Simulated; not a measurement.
# Rh2Mn6N2, a composed functional: a self-consistent calculation at fixed positions

Program: an electronic-structure code (development build), plane waves with its own PAW datasets. The cell is strained, with displaced atoms. It was generated, and needn't be a real material.

## Input

Lengths are in Å, energies in eV and positions fractional. Keys for the starting density, mixing and convergence are left out.

```yaml
crystal:
  lattice:
    - [3.813231, -0.118036, -3.956802]
    - [-0.066021, 3.962379, 0.052015]
    - [3.832917, -0.014006, 3.976488]
  atoms:
    - { symbol: Rh, position: [0.022301, 0.996833, 0.010921] }
    - { symbol: Rh, position: [0.499274, 0.992074, 0.517724] }
    - { symbol: Mn, position: [0.258329, 0.491384, 0.744699] }
    - { symbol: Mn, position: [0.738956, 0.502894, 0.258842] }
    - { symbol: Mn, position: [0.993971, 0.017882, 0.488733] }
    - { symbol: Mn, position: [0.501482, 0.016416, 0.002332] }
    - { symbol: Mn, position: [0.25522, 0.472092, 0.243005] }
    - { symbol: Mn, position: [0.745778, 0.49471, 0.759479] }
    - { symbol: "N", position: [0.010461, 0.507757, 0.498743] }
    - { symbol: "N", position: [0.507363, 0.504779, 0.986721] }
kpoints:
  mp_grid: { grid: [4, 5, 3], shift: [0.5, 0.0, 0.0] }
magnetization:
  spin_polarized: false
scf:
  occupations: { method: fermi_dirac }
  lower_state_search: "off"
hamiltonian:
  pseudopotentials: { kind: paw }
  xc: { exchange: b88, correlation: pbe }
basis:
  ecutwfc: 420
```

## Result

- Free energy: -37043.4861 eV per cell, -3704.3486 eV per atom (its zero depends on the PAW datasets)
- Energy extrapolated to zero smearing: -37043.1983 eV per cell
- Valence electrons: 134
- k-points at the start of the run: 30
- Spin: not polarised

Electrons near each atom are the smooth valence density's integral over a sphere (radii in Å: Rh 1.40, Mn 1.40, N 1.02). The spheres may overlap, only waves up to 11 Å⁻¹ are summed, and the values aren't ionic charges.

| Atom | Electrons |
|---|---|
| Rh 1 | 16.18 |
| Rh 2 | 16.19 |
| Mn 3 | 15.18 |
| Mn 4 | 14.96 |
| Mn 5 | 14.87 |
| Mn 6 | 14.92 |
| Mn 7 | 14.87 |
| Mn 8 | 14.95 |
| N 9 | 5.09 |
| N 10 | 5.20 |

Long-wave Fourier components of the smooth valence density, as its integral over the cell times exp(-iG·r), in electrons:

| h k l | d, Å | Re | Im |
|---|---|---|---|
| 0 0 1 | 5.519 | 0.27 | -0.18 |
| 1 0 0 | 5.488 | -2.56 | -1.58 |
| 1 0 -1 | 3.966 | -5.94 | 1.35 |
| 0 1 0 | 3.960 | -5.86 | -4.34 |
| 1 0 1 | 3.821 | -6.15 | -4.71 |
| 1 -1 0 | 3.278 | 4.12 | -0.95 |
| 0 1 -1 | 3.227 | 0.87 | 0.46 |
| 0 1 1 | 3.208 | -0.95 | -1.27 |
| 1 1 0 | 3.148 | -0.35 | -1.48 |
| 1 -1 -1 | 2.840 | 6.71 | -0.56 |
| 1 -1 1 | 2.798 | 6.15 | -8.55 |
| 1 1 -1 | 2.766 | 6.28 | 1.23 |
| 0 0 2 | 2.760 | 5.95 | -1.12 |
| 2 0 0 | 2.744 | 5.91 | -3.02 |

This state isn't known to be the ground state.
